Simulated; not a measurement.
# VF6Cs2As, PBE: a self-consistent calculation at fixed positions

Program: an electronic-structure code (development build), plane waves with its own PAW datasets. The cell is a known structure type with other elements put in, then strained and with its atoms displaced. It was generated, and needn't be a real material.

## Input

Lengths are in Å, energies in eV and positions fractional. Keys for the starting density, mixing and convergence are left out.

```yaml
crystal:
  lattice:
    - [-0.025727, 4.449088, 4.500384]
    - [4.449342, -0.021064, 4.495721]
    - [4.466112, 4.461196, -0.037835]
  atoms:
    - { symbol: V, position: [0.965592, 0.024013, 0.009622] }
    - { symbol: F, position: [0.746819, 0.215133, 0.247242] }
    - { symbol: F, position: [0.236188, 0.786529, 0.211243] }
    - { symbol: F, position: [0.251185, 0.787763, 0.736139] }
    - { symbol: F, position: [0.770769, 0.234682, 0.753964] }
    - { symbol: F, position: [0.194271, 0.265827, 0.749428] }
    - { symbol: F, position: [0.780669, 0.804539, 0.210051] }
    - { symbol: Cs, position: [0.269262, 0.209421, 0.245227] }
    - { symbol: Cs, position: [0.733543, 0.762313, 0.760798] }
    - { symbol: As, position: [0.481195, 0.519614, 0.501892] }
kpoints:
  mp_grid: { grid: [4, 4, 4], shift: [0.5, 0.0, 0.0] }
magnetization:
  spin_polarized: false
scf:
  occupations: { method: fermi_dirac }
  lower_state_search: "off"
hamiltonian:
  pseudopotentials: { kind: paw }
  xc: pbe
basis:
  ecutwfc: 420
```

## Result

- Free energy: -23964.3953 eV per cell, -2396.4395 eV per atom (its zero depends on the PAW datasets)
- Energy extrapolated to zero smearing: -23964.1666 eV per cell
- Valence electrons: 88
- k-points at the start of the run: 32
- Spin: not polarised

Electrons near each atom are the smooth valence density's integral over a sphere (radii in Å: V 1.40, F 0.96, Cs 1.40, As 1.40). The spheres may overlap, only waves up to 11 Å⁻¹ are summed, and the values aren't ionic charges.

| Atom | Electrons |
|---|---|
| V 1 | 12.54 |
| F 2 | 6.69 |
| F 3 | 6.66 |
| F 4 | 6.65 |
| F 5 | 6.67 |
| F 6 | 6.66 |
| F 7 | 6.72 |
| Cs 8 | 6.72 |
| Cs 9 | 6.70 |
| As 10 | 13.48 |

Long-wave Fourier components of the smooth valence density, as its integral over the cell times exp(-iG·r), in electrons:

| h k l | d, Å | Re | Im |
|---|---|---|---|
| 0 0 1 | 5.203 | 1.45 | -0.09 |
| 1 0 0 | 5.185 | 1.23 | 0.99 |
| 0 1 0 | 5.178 | 6.54 | -0.41 |
| 1 1 1 | 5.146 | 3.97 | 0.27 |
| 1 1 0 | 4.517 | 24.9 | 0.23 |
| 0 1 1 | 4.470 | 24.5 | -5.65 |
| 1 0 1 | 4.466 | 24.1 | 5.38 |
| 1 0 -1 | 3.192 | 14.5 | 3.27 |
| 0 1 -1 | 3.187 | 15.2 | 3.78 |
| 2 1 1 | 3.164 | 15.4 | 3.23 |
| 1 -1 0 | 3.163 | 13.1 | 7.55 |
| 1 2 1 | 3.162 | 15.8 | -0.23 |
| 1 1 2 | 3.156 | 14.4 | -1.80 |
| 1 1 -1 | 2.730 | -7.38 | 2.13 |

This state isn't known to be the ground state.
